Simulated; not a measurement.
# SbF6SrBa2, r2SCAN: a self-consistent calculation at fixed positions

Program: an electronic-structure code (development build), plane waves with its own PAW datasets. The cell is a slab in vacuum. It was generated, and needn't be a real material.

## Input

Lengths are in Å, energies in eV and positions fractional. Keys for the starting density, mixing and convergence are left out.

```yaml
crystal:
  lattice:
    - [6.105678, 0.0, 0.0]
    - [3.044373, -5.290625, 0.0]
    - [0.0, 0.0, 20.73821998]
  atoms:
    - { symbol: Sb, position: [0.288709, 0.327038, 0.59012876] }
    - { symbol: F, position: [0.414814, 0.458169, 0.55803542] }
    - { symbol: F, position: [0.269493, 0.800574, 0.41862677] }
    - { symbol: F, position: [0.815788, 0.768643, 0.40987124] }
    - { symbol: F, position: [8.8e-05, 0.462825, 0.54773551] }
    - { symbol: F, position: [0.799866, 0.262837, 0.42122053] }
    - { symbol: F, position: [0.449571, 0.955399, 0.55252416] }
    - { symbol: Sr, position: [0.620441, 0.662562, 0.48852227] }
    - { symbol: Ba, position: [0.302145, 0.279131, 0.42324265] }
    - { symbol: Ba, position: [0.966978, 0.961685, 0.53503714] }
kpoints:
  mp_grid: { grid: [4, 4, 1], shift: [0.5, 0.5, 0.0] }
magnetization:
  spin_polarized: false
scf:
  occupations: { method: fermi_dirac }
  lower_state_search: "off"
hamiltonian:
  pseudopotentials: { kind: paw }
  xc: r2scan
efield:
  axis: 3
  dipole_correction: true
  amplitude: 0.246
basis:
  ecutwfc: 500
```

## Result

- Free energy: -26842.0212 eV per cell, -2684.2021 eV per atom (its zero depends on the PAW datasets)
- Energy extrapolated to zero smearing: -26841.9290 eV per cell
- Valence electrons: 87
- k-points at the start of the run: 8
- Spin: not polarised

Electrons near each atom are the smooth valence density's integral over a sphere (radii in Å: Sb 1.40, F 0.96, Sr 1.40, Ba 1.40). The spheres may overlap, only waves up to 11 Å⁻¹ are summed, and the values aren't ionic charges.

| Atom | Electrons |
|---|---|
| Sb 1 | 15.51 |
| F 2 | 7.21 |
| F 3 | 6.70 |
| F 4 | 6.70 |
| F 5 | 6.92 |
| F 6 | 6.68 |
| F 7 | 6.82 |
| Sr 8 | 8.35 |
| Ba 9 | 7.32 |
| Ba 10 | 7.38 |

Long-wave Fourier components of the smooth valence density, as its integral over the cell times exp(-iG·r), in electrons:

| h k l | d, Å | Re | Im |
|---|---|---|---|
| 0 0 1 | 20.738 | -78.1 | 1.12 |
| 0 0 2 | 10.369 | 54.5 | -2.57 |
| 0 0 3 | 6.913 | -24.1 | 4.69 |
| 1 0 0 | 5.292 | -5.27 | -11.1 |
| 0 1 0 | 5.291 | -8.18 | -4.43 |
| 1 1 0 | 5.285 | -11.3 | 4.50 |
| 0 0 4 | 5.185 | -4.19 | -7.68 |
| 1 0 1 | 5.128 | 13.4 | 6.05 |
| 1 0 -1 | 5.128 | -3.61 | 12.0 |
| 0 1 1 | 5.126 | 14.1 | -1.12 |
| 0 1 -1 | 5.126 | 0.32 | 7.10 |
| 1 1 1 | 5.121 | 4.65 | -8.64 |
| 1 1 -1 | 5.121 | 14.4 | 3.00 |
| 1 0 2 | 4.714 | -18.1 | 1.31 |

This state isn't known to be the ground state.
